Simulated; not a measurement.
# Ga4Ca, BLYP: a self-consistent calculation at fixed positions

Program: an electronic-structure code (development build), plane waves with its own PAW datasets. The cell is a known structure type with other elements put in, at an estimated volume, with no exact symmetry. It was generated, and needn't be a real material.

## Input

Lengths are in Å, energies in eV and positions fractional. Keys for the starting density, mixing and convergence are left out.

```yaml
crystal:
  lattice:
    - [-0.10180275, 4.33897824, 0.06546432]
    - [4.28570232, -0.10180275, 0.0409177]
    - [2.03773833, 2.03185441, -5.63174974]
  atoms:
    - { symbol: Ga, position: [0.412284, 0.442209, 0.197714] }
    - { symbol: Ga, position: [0.726322, 0.640294, 0.738238] }
    - { symbol: Ca, position: [0.921355, 0.02239, 0.018334] }
    - { symbol: Ga, position: [0.753488, 0.259283, 0.490259] }
    - { symbol: Ga, position: [0.298882, 0.651177, 0.466819] }
kpoints:
  mp_grid: { grid: [5, 5, 3], shift: [0.0, 0.0, 0.0] }
magnetization:
  spin_polarized: false
scf:
  occupations: { method: tetrahedron }
  lower_state_search: "off"
hamiltonian:
  pseudopotentials: { kind: paw }
  xc: blyp
basis:
  ecutwfc: 420
```

## Result

- Free energy: -16994.2373 eV per cell, -3398.8475 eV per atom (its zero depends on the PAW datasets)
- Valence electrons: 62
- k-points at the start of the run: 38
- Spin: not polarised

Electrons near each atom are the smooth valence density's integral over a sphere (radii in Å: Ga 1.40, Ca 1.40). The spheres may overlap, only waves up to 11 Å⁻¹ are summed, and the values aren't ionic charges.

| Atom | Electrons |
|---|---|
| Ga 1 | 12.39 |
| Ga 2 | 12.18 |
| Ca 3 | 8.43 |
| Ga 4 | 12.10 |
| Ga 5 | 12.37 |

Long-wave Fourier components of the smooth valence density, as its integral over the cell times exp(-iG·r), in electrons:

| h k l | d, Å | Re | Im |
|---|---|---|---|
| 0 0 1 | 5.682 | -11.9 | -3.47 |
| 1 0 0 | 4.092 | -7.39 | 8.74 |
| 0 1 0 | 4.034 | -16.3 | 1.45 |
| 1 0 1 | 4.008 | -10.5 | 6.91 |
| 0 1 1 | 3.980 | 0.03 | 2.44 |
| 1 -1 0 | 3.121 | 6.84 | 7.54 |
| 1 1 1 | 2.976 | 4.09 | -11.5 |
| 1 0 -1 | 2.897 | 19.0 | -6.05 |
| 0 1 -1 | 2.866 | 17.5 | -3.20 |
| 0 0 2 | 2.841 | 6.20 | -3.32 |
| 1 0 2 | 2.809 | 10.9 | 1.22 |
| 0 1 2 | 2.809 | 9.08 | -4.66 |
| 1 -1 -1 | 2.744 | 12.3 | -3.03 |
| 1 -1 1 | 2.727 | 27.7 | -2.09 |

This state isn't known to be the ground state.
